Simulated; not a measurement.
# K2O4Pr2, PBE: a self-consistent calculation at fixed positions

Program: an electronic-structure code (development build), plane waves with its own PAW datasets. The cell is disordered. It was generated, and needn't be a real material.

## Input

Lengths are in Å, energies in eV and positions fractional. Keys for the starting density, mixing and convergence are left out.

```yaml
crystal:
  lattice:
    - [5.940868, -0.507166, 1.211336]
    - [-0.748602, 4.623132, 0.844102]
    - [-0.15198, -0.656122, 5.47099]
  atoms:
    - { symbol: K, position: [0.41685, 0.523682, 0.849044] }
    - { symbol: K, position: [0.621048, 0.843964, 0.291911] }
    - { symbol: O, position: [0.221842, 0.905551, 0.37932] }
    - { symbol: O, position: [0.361008, 0.012308, 0.016225] }
    - { symbol: O, position: [0.674773, 0.067554, 0.677156] }
    - { symbol: O, position: [0.349931, 0.24275, 0.258861] }
    - { symbol: Pr, position: [0.991067, 0.433175, 0.325257] }
    - { symbol: Pr, position: [0.025724, 0.962006, 0.799205] }
kpoints:
  mp_grid: { grid: [3, 4, 4], shift: [0.5, 0.0, 0.0] }
magnetization:
  spin_polarized: false
scf:
  occupations: { method: fermi_dirac }
  lower_state_search: "off"
hamiltonian:
  pseudopotentials: { kind: paw }
  xc: pbe
basis:
  ecutwfc: 420
```

## Result

- Free energy: -19207.8754 eV per cell, -2400.9844 eV per atom (its zero depends on the PAW datasets)
- Energy extrapolated to zero smearing: -19207.3860 eV per cell
- Valence electrons: 68
- k-points at the start of the run: 26
- Spin: not polarised

Electrons near each atom are the smooth valence density's integral over a sphere (radii in Å: K 1.40, O 0.95, Pr 1.40). The spheres may overlap, only waves up to 11 Å⁻¹ are summed, and the values aren't ionic charges.

| Atom | Electrons |
|---|---|
| K 1 | 7.98 |
| K 2 | 7.99 |
| O 3 | 5.53 |
| O 4 | 5.48 |
| O 5 | 5.48 |
| O 6 | 5.48 |
| Pr 7 | 10.46 |
| Pr 8 | 10.46 |

Long-wave Fourier components of the smooth valence density, as its integral over the cell times exp(-iG·r), in electrons:

| h k l | d, Å | Re | Im |
|---|---|---|---|
| 1 0 0 | 5.844 | -0.41 | -8.96 |
| 0 0 1 | 5.392 | -0.37 | -5.12 |
| 0 1 0 | 4.638 | 12.6 | 0.09 |
| 1 0 1 | 4.423 | -9.98 | -4.85 |
| 1 -1 0 | 4.086 | 0.46 | 1.15 |
| 0 1 1 | 3.713 | -0.59 | 5.18 |
| 1 0 -1 | 3.622 | -1.59 | -6.13 |
| 0 1 -1 | 3.347 | 1.46 | -4.73 |
| 1 -1 1 | 3.331 | 4.88 | 4.89 |
| 1 1 0 | 3.304 | -3.65 | -0.82 |
| 1 -1 -1 | 3.186 | 8.69 | -10.7 |
| 1 1 1 | 3.084 | -6.44 | 20.2 |
| 2 0 0 | 2.922 | 4.81 | 1.48 |
| 2 0 1 | 2.813 | 4.47 | 13.0 |

This state isn't known to be the ground state.
